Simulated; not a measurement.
# Yb2Pb2N6H6, a composed functional: a self-consistent calculation at fixed positions

Program: an electronic-structure code (development build), plane waves with its own PAW datasets. The cell is a known structure type with other elements put in, at an estimated volume. It was generated, and needn't be a real material.

## Input

Lengths are in Å, energies in eV and positions fractional. Keys for the starting density, mixing and convergence are left out.

```yaml
crystal:
  lattice:
    - [2.846697, 4.93063, 0.0]
    - [-2.846708, 4.93063, 0.0]
    - [0.0, 0.0, 7.220547]
  atoms:
    - { symbol: Yb, position: [0.0, 0.0, 0.0] }
    - { symbol: Yb, position: [0.0, 0.0, 0.5] }
    - { symbol: Pb, position: [0.33333, 0.33334, 0.25] }
    - { symbol: Pb, position: [0.66667, 0.66666, 0.75] }
    - { symbol: "N", position: [0.3174, 0.0806, 0.25] }
    - { symbol: "N", position: [0.9194, 0.398, 0.75] }
    - { symbol: "N", position: [0.602, 0.3174, 0.25] }
    - { symbol: "N", position: [0.6826, 0.9194, 0.75] }
    - { symbol: "N", position: [0.0806, 0.602, 0.25] }
    - { symbol: "N", position: [0.398, 0.6826, 0.75] }
    - { symbol: H, position: [0.5294, 0.9097, 0.25] }
    - { symbol: H, position: [0.0903, 0.4391, 0.75] }
    - { symbol: H, position: [0.5609, 0.5294, 0.25] }
    - { symbol: H, position: [0.4706, 0.0903, 0.75] }
    - { symbol: H, position: [0.9097, 0.5609, 0.25] }
    - { symbol: H, position: [0.4391, 0.4706, 0.75] }
kpoints:
  mp_grid: { grid: [4, 4, 3], shift: [0.0, 0.0, 0.0] }
magnetization:
  spin_polarized: false
scf:
  occupations: { method: fermi_dirac }
  lower_state_search: standard
hamiltonian:
  pseudopotentials: { kind: paw }
  xc: { exchange: r2scan, correlation: pbe }
basis:
  ecutwfc: 500
```

## Result

- Free energy: -53794.5136 eV per cell, -3362.1571 eV per atom (its zero depends on the PAW datasets)
- Energy extrapolated to zero smearing: -53794.4331 eV per cell
- Valence electrons: 112
- k-points at the start of the run: 8
- Spin: not polarised

Electrons near each atom are the smooth valence density's integral over a sphere (radii in Å: Yb 1.40, Pb 1.40, N 1.02, H 0.66). The spheres may overlap, only waves up to 11 Å⁻¹ are summed, and the values aren't ionic charges.

| Atom | Electrons |
|---|---|
| Yb 1 | 21.93 |
| Yb 2 | 21.93 |
| Pb 3 | 16.63 |
| Pb 4 | 16.63 |
| N 5 | 5.97 |
| N 6 | 5.97 |
| N 7 | 5.97 |
| N 8 | 5.97 |
| N 9 | 5.97 |
| N 10 | 5.97 |
| H 11 | 0.85 |
| H 12 | 0.85 |
| H 13 | 0.85 |
| H 14 | 0.85 |
| H 15 | 0.85 |
| H 16 | 0.85 |

Long-wave Fourier components of the smooth valence density, as its integral over the cell times exp(-iG·r), in electrons:

| h k l | d, Å | Re | Im |
|---|---|---|---|
| 0 1 0 | 4.931 | 25.5 | 0.00 |
| 1 0 0 | 4.931 | 25.5 | 0.00 |
| 1 1 0 | 4.931 | 25.5 | 0.00 |
| 0 1 1 | 4.072 | -21.6 | 0.00 |
| 0 1 -1 | 4.072 | 21.6 | 0.00 |
| 1 1 1 | 4.072 | 21.6 | 0.00 |
| 1 1 -1 | 4.072 | -21.6 | 0.00 |
| 1 0 1 | 4.072 | -21.6 | 0.00 |
| 1 0 -1 | 4.072 | 21.6 | 0.00 |
| 0 0 2 | 3.610 | -9.79 | 0.00 |
| 0 1 2 | 2.913 | 43.1 | 0.00 |
| 0 1 -2 | 2.913 | 43.1 | 0.00 |
| 1 0 2 | 2.913 | 43.1 | 0.00 |
| 1 0 -2 | 2.913 | 43.1 | 0.00 |

This state isn't known to be the ground state.
